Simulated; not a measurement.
# Si2Ni4S8Cd2, PBE: a self-consistent calculation at fixed positions

Program: an electronic-structure code (development build), plane waves with its own PAW datasets. The cell is a known structure type with other elements put in, at an estimated volume. It was generated, and needn't be a real material.

## Input

Lengths are in Å, energies in eV and positions fractional. Keys for the starting density, mixing and convergence are left out.

```yaml
crystal:
  lattice:
    - [7.552598, 0.0, 0.0]
    - [0.0, 6.439584, 0.0]
    - [0.0, 0.0, 6.211018]
  atoms:
    - { symbol: Si, position: [0.0, 0.6667, 0.375] }
    - { symbol: Si, position: [0.5, 0.3333, 0.875] }
    - { symbol: Ni, position: [0.25, 0.1667, 0.375] }
    - { symbol: Ni, position: [0.25, 0.8333, 0.875] }
    - { symbol: Ni, position: [0.75, 0.1667, 0.375] }
    - { symbol: Ni, position: [0.75, 0.8333, 0.875] }
    - { symbol: S, position: [0.0, 0.6667, 0.0] }
    - { symbol: S, position: [0.5, 0.3333, 0.5] }
    - { symbol: S, position: [0.25, 0.1667, 0.0] }
    - { symbol: S, position: [0.25, 0.8333, 0.5] }
    - { symbol: S, position: [0.75, 0.1667, 0.0] }
    - { symbol: S, position: [0.75, 0.8333, 0.5] }
    - { symbol: S, position: [0.0, 0.3333, 0.5] }
    - { symbol: S, position: [0.5, 0.6667, 0.0] }
    - { symbol: Cd, position: [0.0, 0.3333, 0.875] }
    - { symbol: Cd, position: [0.5, 0.6667, 0.375] }
kpoints:
  mp_grid: { grid: [3, 3, 3], shift: [0.0, 0.0, 0.0] }
magnetization:
  spin_polarized: false
scf:
  occupations: { method: fermi_dirac, width: 0.0278 }
  lower_state_search: "off"
hamiltonian:
  pseudopotentials: { kind: paw }
  xc: pbe
basis:
  ecutwfc: 420
```

## Result

- Free energy: -48359.0715 eV per cell, -3022.4420 eV per atom (its zero depends on the PAW datasets)
- Energy extrapolated to zero smearing: -48359.0458 eV per cell
- Valence electrons: 168
- k-points at the start of the run: 8
- Spin: not polarised

Electrons near each atom are the smooth valence density's integral over a sphere (radii in Å: Si 1.40, Ni 1.38, S 1.32, Cd 1.40). The spheres may overlap, only waves up to 11 Å⁻¹ are summed, and the values aren't ionic charges.

| Atom | Electrons |
|---|---|
| Si 1 | 3.42 |
| Si 2 | 3.42 |
| Ni 3 | 17.68 |
| Ni 4 | 17.68 |
| Ni 5 | 17.68 |
| Ni 6 | 17.68 |
| S 7 | 5.53 |
| S 8 | 5.53 |
| S 9 | 5.52 |
| S 10 | 5.52 |
| S 11 | 5.52 |
| S 12 | 5.52 |
| S 13 | 5.52 |
| S 14 | 5.52 |
| Cd 15 | 19.31 |
| Cd 16 | 19.31 |

Long-wave Fourier components of the smooth valence density, as its integral over the cell times exp(-iG·r), in electrons:

| h k l | d, Å | Re | Im |
|---|---|---|---|
| 0 1 0 | 6.440 | 12.6 | 0.00 |
| 1 1 0 | 4.900 | 0.00 | -25.2 |
| 1 -1 0 | 4.900 | 0.00 | 25.2 |
| 1 0 1 | 4.797 | 20.5 | 20.5 |
| 1 0 -1 | 4.797 | 20.5 | -20.5 |
| 0 1 1 | 4.471 | -15.8 | 15.8 |
| 0 1 -1 | 4.471 | 15.8 | 15.8 |
| 1 1 1 | 3.847 | -9.73 | -9.69 |
| 1 1 -1 | 3.847 | -9.73 | 9.69 |
| 1 -1 1 | 3.847 | -9.73 | -9.69 |
| 1 -1 -1 | 3.847 | -9.73 | 9.69 |
| 2 0 0 | 3.776 | -26.1 | 0.00 |
| 2 1 0 | 3.257 | -55.5 | 0.00 |
| 2 -1 0 | 3.257 | -55.5 | 0.00 |

This state isn't known to be the ground state.
